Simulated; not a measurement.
# O8Lu2V2, r2SCAN: a self-consistent calculation at fixed positions

Program: an electronic-structure code (development build), plane waves with its own PAW datasets. The cell is strained, with displaced atoms. It was generated, and needn't be a real material.

## Input

Lengths are in Å, energies in eV and positions fractional. Keys for the starting density, mixing and convergence are left out.

```yaml
crystal:
  lattice:
    - [-3.60031841, 3.45642217, 3.26668536]
    - [3.48536119, -3.45183504, 3.13130477]
    - [3.67788073, 3.52939737, -3.26149056]
  atoms:
    - { symbol: O, position: [0.53639716, 0.33911461, 0.18800516] }
    - { symbol: O, position: [0.10103635, 0.39753722, 0.30706264] }
    - { symbol: O, position: [0.14505347, 0.35503786, 0.80680938] }
    - { symbol: O, position: [0.11460129, 0.78764816, 0.69213655] }
    - { symbol: O, position: [0.22730065, 0.9037204, 0.31212736] }
    - { symbol: O, position: [0.6226866, 0.45801303, 0.79846537] }
    - { symbol: O, position: [0.61843671, 0.93512392, 0.72066056] }
    - { symbol: O, position: [0.63332439, 0.81147709, 0.16749876] }
    - { symbol: Lu, position: [0.94893523, 0.94992536, 0.97217181] }
    - { symbol: Lu, position: [0.7368239, 0.2554921, 0.50652172] }
    - { symbol: V, position: [0.5077391, 0.51374315, 0.00555525] }
    - { symbol: V, position: [0.26918277, 0.78052789, 0.51387399] }
kpoints:
  mp_grid: { grid: [4, 4, 4], shift: [0.0, 0.0, 0.0] }
magnetization:
  spin_polarized: false
scf:
  occupations: { method: tetrahedron }
  lower_state_search: "off"
hamiltonian:
  pseudopotentials: { kind: paw }
  xc: r2scan
basis:
  ecutwfc: 500
```

## Result

- Free energy: -39883.9462 eV per cell, -3323.6622 eV per atom (its zero depends on the PAW datasets)
- Valence electrons: 124
- k-points at the start of the run: 36
- Spin: not polarised

Electrons near each atom are the smooth valence density's integral over a sphere (radii in Å: O 0.95, Lu 1.40, V 1.40). The spheres may overlap, only waves up to 11 Å⁻¹ are summed, and the values aren't ionic charges.

| Atom | Electrons |
|---|---|
| O 1 | 5.78 |
| O 2 | 5.64 |
| O 3 | 5.74 |
| O 4 | 5.81 |
| O 5 | 5.90 |
| O 6 | 5.87 |
| O 7 | 5.87 |
| O 8 | 6.16 |
| Lu 9 | 22.89 |
| Lu 10 | 22.77 |
| V 11 | 16.41 |
| V 12 | 15.37 |

Long-wave Fourier components of the smooth valence density, as its integral over the cell times exp(-iG·r), in electrons:

| h k l | d, Å | Re | Im |
|---|---|---|---|
| 0 0 1 | 5.055 | 1.18 | 6.00 |
| 1 -1 0 | 4.945 | -0.29 | -1.77 |
| 1 0 -1 | 4.857 | 9.99 | -3.75 |
| 1 0 0 | 4.721 | 2.19 | 13.6 |
| 0 1 -1 | 4.712 | 6.48 | 11.5 |
| 0 1 0 | 4.686 | 7.41 | -1.53 |
| 1 -1 -1 | 3.579 | 61.3 | 3.97 |
| 1 -1 1 | 3.492 | 58.8 | 5.65 |
| 1 1 -1 | 3.197 | 0.38 | 6.34 |
| 1 0 -2 | 2.909 | 1.10 | 2.96 |
| 2 -1 -1 | 2.869 | -0.86 | 6.99 |
| 0 1 -2 | 2.853 | 4.43 | -3.79 |
| 0 1 1 | 2.836 | 1.00 | 14.1 |
| 1 0 1 | 2.822 | 1.40 | 6.43 |

This state isn't known to be the ground state.
